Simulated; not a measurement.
# La6Ga8P2, r2SCAN: a self-consistent calculation at fixed positions

Program: an electronic-structure code (development build), plane waves with its own PAW datasets. The cell is a known structure type with other elements put in, then strained and with its atoms displaced. It was generated, and needn't be a real material.

## Input

Lengths are in Å, energies in eV and positions fractional. Keys for the starting density, mixing and convergence are left out.

```yaml
crystal:
  lattice:
    - [-4.35054, 4.272914, 5.604439]
    - [4.215097, -4.213796, 5.464113]
    - [4.179084, 4.04234, -5.561801]
  atoms:
    - { symbol: La, position: [0.256402, 0.254496, 0.011393] }
    - { symbol: La, position: [0.753909, 0.74988, 0.99852] }
    - { symbol: La, position: [0.667489, 0.841093, 0.495307] }
    - { symbol: La, position: [0.830115, 0.305339, 0.170264] }
    - { symbol: La, position: [0.330198, 0.165144, 0.51016] }
    - { symbol: La, position: [0.159492, 0.665691, 0.819293] }
    - { symbol: Ga, position: [0.352841, 0.568732, 0.52666] }
    - { symbol: Ga, position: [0.5604, 0.07018, 0.222879] }
    - { symbol: Ga, position: [0.060917, 0.867842, 0.530395] }
    - { symbol: Ga, position: [0.833585, 0.341375, 0.774512] }
    - { symbol: Ga, position: [0.152902, 0.650073, 0.191054] }
    - { symbol: Ga, position: [0.963866, 0.159728, 0.521289] }
    - { symbol: Ga, position: [0.452833, 0.950627, 0.806258] }
    - { symbol: Ga, position: [0.645076, 0.430365, 0.503728] }
    - { symbol: P, position: [0.021652, 0.027115, 0.017505] }
    - { symbol: P, position: [0.498865, 0.486104, 0.993896] }
kpoints:
  mp_grid: { grid: [3, 3, 3], shift: [0.5, 0.5, 0.5] }
magnetization:
  spin_polarized: false
scf:
  occupations: { method: fermi_dirac }
  lower_state_search: "off"
hamiltonian:
  pseudopotentials: { kind: paw }
  xc: r2scan
basis:
  ecutwfc: 500
```

## Result

- Free energy: -69442.7052 eV per cell, -4340.1691 eV per atom (its zero depends on the PAW datasets)
- Energy extrapolated to zero smearing: -69442.5696 eV per cell
- Valence electrons: 180
- k-points at the start of the run: 14
- Spin: not polarised

Electrons near each atom are the smooth valence density's integral over a sphere (radii in Å: La 1.40, Ga 1.40, P 1.39). The spheres may overlap, only waves up to 11 Å⁻¹ are summed, and the values aren't ionic charges.

| Atom | Electrons |
|---|---|
| La 1 | 8.38 |
| La 2 | 8.25 |
| La 3 | 8.15 |
| La 4 | 8.17 |
| La 5 | 8.19 |
| La 6 | 8.15 |
| Ga 7 | 12.02 |
| Ga 8 | 12.14 |
| Ga 9 | 12.08 |
| Ga 10 | 12.12 |
| Ga 11 | 11.98 |
| Ga 12 | 12.14 |
| Ga 13 | 12.15 |
| Ga 14 | 12.17 |
| P 15 | 4.63 |
| P 16 | 4.56 |

Long-wave Fourier components of the smooth valence density, as its integral over the cell times exp(-iG·r), in electrons:

| h k l | d, Å | Re | Im |
|---|---|---|---|
| 1 0 -1 | 6.761 | -1.59 | -2.57 |
| 1 0 0 | 6.676 | -1.28 | -0.80 |
| 0 1 -1 | 6.614 | 1.35 | 3.52 |
| 0 1 0 | 6.610 | 2.96 | -5.09 |
| 1 -1 0 | 6.027 | -17.5 | -0.17 |
| 0 0 1 | 5.786 | -18.8 | 5.80 |
| 1 1 -1 | 5.533 | -52.1 | 0.18 |
| 1 -1 -1 | 4.194 | -16.2 | -1.05 |
| 1 -1 1 | 4.155 | -15.1 | 0.52 |
| 2 0 -1 | 4.126 | 11.0 | 0.06 |
| 0 2 -1 | 4.028 | 13.4 | -5.35 |
| 1 1 -2 | 4.018 | 9.28 | 8.56 |
| 1 1 0 | 3.980 | 16.5 | 0.52 |
| 2 -1 -1 | 3.629 | -8.41 | 0.65 |

This state isn't known to be the ground state.
